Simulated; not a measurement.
# KZn4P3, PBE: a self-consistent calculation at fixed positions

Program: an electronic-structure code (development build), plane waves with its own PAW datasets. The cell is a known structure type with other elements put in, at an estimated volume. It was generated, and needn't be a real material.

## Input

Lengths are in Å, energies in eV and positions fractional. Keys for the starting density, mixing and convergence are left out.

```yaml
crystal:
  lattice:
    - [3.99896, 0.0, 0.0]
    - [0.0, 3.99896, 0.0]
    - [0.0, 0.0, 9.919329]
  atoms:
    - { symbol: K, position: [0.0, 0.0, 0.5] }
    - { symbol: Zn, position: [0.0, 0.5, 0.15773] }
    - { symbol: Zn, position: [0.5, 0.0, 0.15773] }
    - { symbol: Zn, position: [0.0, 0.5, 0.84227] }
    - { symbol: Zn, position: [0.5, 0.0, 0.84227] }
    - { symbol: P, position: [0.5, 0.5, 0.28642] }
    - { symbol: P, position: [0.5, 0.5, 0.71358] }
    - { symbol: P, position: [0.0, 0.0, 0.0] }
kpoints:
  mp_grid: { grid: [5, 5, 2], shift: [0.5, 0.5, 0.5] }
magnetization:
  spin_polarized: false
scf:
  occupations: { method: gaussian, width: 0.0168 }
  lower_state_search: "off"
hamiltonian:
  pseudopotentials: { kind: paw }
  xc: pbe
basis:
  ecutwfc: 420
```

## Result

- Free energy: -17083.4351 eV per cell, -2135.4294 eV per atom (its zero depends on the PAW datasets)
- Energy extrapolated to zero smearing: -17083.4351 eV per cell
- Valence electrons: 72
- k-points at the start of the run: 6
- Spin: not polarised

Electrons near each atom are the smooth valence density's integral over a sphere (radii in Å: K 1.40, Zn 1.40, P 1.39). The spheres may overlap, only waves up to 11 Å⁻¹ are summed, and the values aren't ionic charges.

| Atom | Electrons |
|---|---|
| K 1 | 7.77 |
| Zn 2 | 11.41 |
| Zn 3 | 11.41 |
| Zn 4 | 11.41 |
| Zn 5 | 11.41 |
| P 6 | 4.61 |
| P 7 | 4.61 |
| P 8 | 4.78 |

Long-wave Fourier components of the smooth valence density, as the integral over the cell of the density times exp(-iG·r), in electrons:

| h k l | d, Å | Re | Im |
|---|---|---|---|
| 0 0 1 | 9.919 | 19.3 | 0.00 |
| 0 0 2 | 4.960 | -12.4 | 0.00 |
| 0 1 0 | 3.999 | 3.15 | 0.00 |
| 1 0 0 | 3.999 | 3.15 | 0.00 |
| 0 1 1 | 3.709 | -2.07 | 0.00 |
| 0 1 -1 | 3.709 | -2.07 | 0.00 |
| 1 0 1 | 3.709 | -2.07 | 0.00 |
| 1 0 -1 | 3.709 | -2.07 | 0.00 |
| 0 0 3 | 3.306 | -35.3 | 0.00 |
| 0 1 2 | 3.113 | 10.7 | 0.00 |
| 0 1 -2 | 3.113 | 10.7 | 0.00 |
| 1 0 2 | 3.113 | 10.7 | 0.00 |
| 1 0 -2 | 3.113 | 10.7 | 0.00 |
| 1 1 0 | 2.828 | -23.0 | 0.00 |

This state isn't known to be the ground state.
